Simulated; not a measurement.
# Sm2CaRhO6, r2SCAN: a self-consistent calculation at fixed positions

Program: an electronic-structure code (development build), plane waves with its own PAW datasets. The cell is a known structure type with other elements put in, at an estimated volume. It was generated, and needn't be a real material.

## Input

Lengths are in Å, energies in eV and positions fractional. Keys for the starting density, mixing and convergence are left out.

```yaml
crystal:
  lattice:
    - [0.0, 4.009198, 4.009198]
    - [4.009198, 0.0, 4.009198]
    - [4.009198, 4.009198, 0.0]
  atoms:
    - { symbol: Sm, position: [0.25, 0.25, 0.25] }
    - { symbol: Sm, position: [0.75, 0.75, 0.75] }
    - { symbol: Ca, position: [0.5, 0.5, 0.5] }
    - { symbol: Rh, position: [0.0, 0.0, 0.0] }
    - { symbol: O, position: [0.767, 0.233, 0.233] }
    - { symbol: O, position: [0.233, 0.767, 0.233] }
    - { symbol: O, position: [0.233, 0.767, 0.767] }
    - { symbol: O, position: [0.767, 0.233, 0.767] }
    - { symbol: O, position: [0.233, 0.233, 0.767] }
    - { symbol: O, position: [0.767, 0.767, 0.233] }
kpoints:
  mp_grid: { grid: [4, 4, 4], shift: [0.0, 0.0, 0.0] }
magnetization:
  spin_polarized: false
scf:
  occupations: { method: fermi_dirac, width: 0.1171 }
  lower_state_search: standard
hamiltonian:
  pseudopotentials: { kind: paw }
  xc: r2scan
basis:
  ecutwfc: 500
```

## Result

- Free energy: -28162.6361 eV per cell, -2816.2636 eV per atom (its zero depends on the PAW datasets)
- Energy extrapolated to zero smearing: -28162.2794 eV per cell
- Valence electrons: 95
- k-points at the start of the run: 36 (the crystal's symmetry wasn't imposed)
- Spin: not polarised

Electrons near each atom are the smooth valence density's integral over a sphere (radii in Å: Sm 1.40, Ca 1.40, Rh 1.40, O 0.95). The spheres may overlap, only waves up to 11 Å⁻¹ are summed, and the values aren't ionic charges.

| Atom | Electrons |
|---|---|
| Sm 1 | 13.43 |
| Sm 2 | 13.43 |
| Ca 3 | 9.25 |
| Rh 4 | 17.98 |
| O 5 | 5.75 |
| O 6 | 5.75 |
| O 7 | 5.75 |
| O 8 | 5.75 |
| O 9 | 5.75 |
| O 10 | 5.75 |

Long-wave Fourier components of the smooth valence density, as its integral over the cell times exp(-iG·r), in electrons:

| h k l | d, Å | Re | Im |
|---|---|---|---|
| 0 0 1 | 4.629 | 9.36 | 0.00 |
| 0 1 0 | 4.629 | 9.35 | 0.00 |
| 1 0 0 | 4.629 | 9.36 | 0.00 |
| 1 1 1 | 4.629 | 9.36 | 0.00 |
| 0 1 1 | 4.009 | 8.71 | 0.00 |
| 1 0 1 | 4.009 | 8.71 | 0.00 |
| 1 1 0 | 4.009 | 8.71 | 0.00 |
| 0 1 -1 | 2.835 | 23.4 | 0.00 |
| 1 0 -1 | 2.835 | 23.4 | 0.00 |
| 1 1 2 | 2.835 | 23.4 | 0.00 |
| 1 2 1 | 2.835 | 23.4 | 0.00 |
| 1 -1 0 | 2.835 | 23.4 | 0.00 |
| 2 1 1 | 2.835 | 23.4 | 0.00 |
| 1 1 -1 | 2.418 | 3.12 | 0.00 |

This state isn't known to be the ground state.
